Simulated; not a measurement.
# Be4Sb4, r2SCAN: a self-consistent calculation at fixed positions

Program: an electronic-structure code (development build), plane waves with its own PAW datasets. The cell is a known structure type with other elements put in, then strained and with its atoms displaced. It was generated, and needn't be a real material.

## Input

Lengths are in Å, energies in eV and positions fractional. Keys for the starting density, mixing and convergence are left out.

```yaml
crystal:
  lattice:
    - [5.314228, 0.096249, 0.033246]
    - [0.15375, 5.352947, -0.073615]
    - [0.09178, -0.01564, 5.341395]
  atoms:
    - { symbol: Be, position: [0.022701, 0.962873, 0.975702] }
    - { symbol: Be, position: [0.540252, 0.513229, 0.981268] }
    - { symbol: Be, position: [0.960704, 0.522019, 0.475632] }
    - { symbol: Be, position: [0.498788, 0.029388, 0.502729] }
    - { symbol: Sb, position: [0.51837, 0.462357, 0.519171] }
    - { symbol: Sb, position: [0.010108, 0.00112, 0.517554] }
    - { symbol: Sb, position: [0.547771, 0.95359, 0.042929] }
    - { symbol: Sb, position: [0.011555, 0.492102, 0.008164] }
kpoints:
  mp_grid: { grid: [4, 4, 4], shift: [0.0, 0.5, 0.0] }
magnetization:
  spin_polarized: false
scf:
  occupations: { method: fermi_dirac, width: 0.1081 }
  lower_state_search: "off"
hamiltonian:
  pseudopotentials: { kind: paw }
  xc: r2scan
basis:
  ecutwfc: 500
```

## Result

- Free energy: -26365.9422 eV per cell, -3295.7428 eV per atom (its zero depends on the PAW datasets)
- Energy extrapolated to zero smearing: -26365.8881 eV per cell
- Valence electrons: 68
- k-points at the start of the run: 32
- Spin: not polarised

Electrons near each atom are the smooth valence density's integral over a sphere (radii in Å: Be 1.31, Sb 1.40). The spheres may overlap, only waves up to 11 Å⁻¹ are summed, and the values aren't ionic charges.

| Atom | Electrons |
|---|---|
| Be 1 | 1.71 |
| Be 2 | 1.78 |
| Be 3 | 1.73 |
| Be 4 | 1.79 |
| Sb 5 | 13.22 |
| Sb 6 | 13.14 |
| Sb 7 | 13.17 |
| Sb 8 | 13.15 |

Long-wave Fourier components of the smooth valence density, as its integral over the cell times exp(-iG·r), in electrons:

| h k l | d, Å | Re | Im |
|---|---|---|---|
| 0 1 0 | 5.349 | -0.21 | 0.32 |
| 0 0 1 | 5.340 | -0.31 | -0.90 |
| 1 0 0 | 5.308 | 0.54 | 3.86 |
| 1 1 0 | 3.860 | -0.13 | 0.71 |
| 0 1 -1 | 3.812 | -2.17 | 7.35 |
| 1 0 1 | 3.811 | 1.55 | 3.53 |
| 0 1 1 | 3.747 | -0.04 | 3.21 |
| 1 0 -1 | 3.720 | 0.06 | -0.33 |
| 1 -1 0 | 3.682 | 1.19 | 1.89 |
| 1 1 1 | 3.136 | -34.0 | 4.96 |
| 1 1 -1 | 3.121 | -33.9 | -5.72 |
| 1 -1 1 | 3.073 | -29.7 | 14.5 |
| 1 -1 -1 | 2.991 | -32.8 | 4.83 |
| 0 2 0 | 2.675 | 30.8 | 8.45 |

This state isn't known to be the ground state.
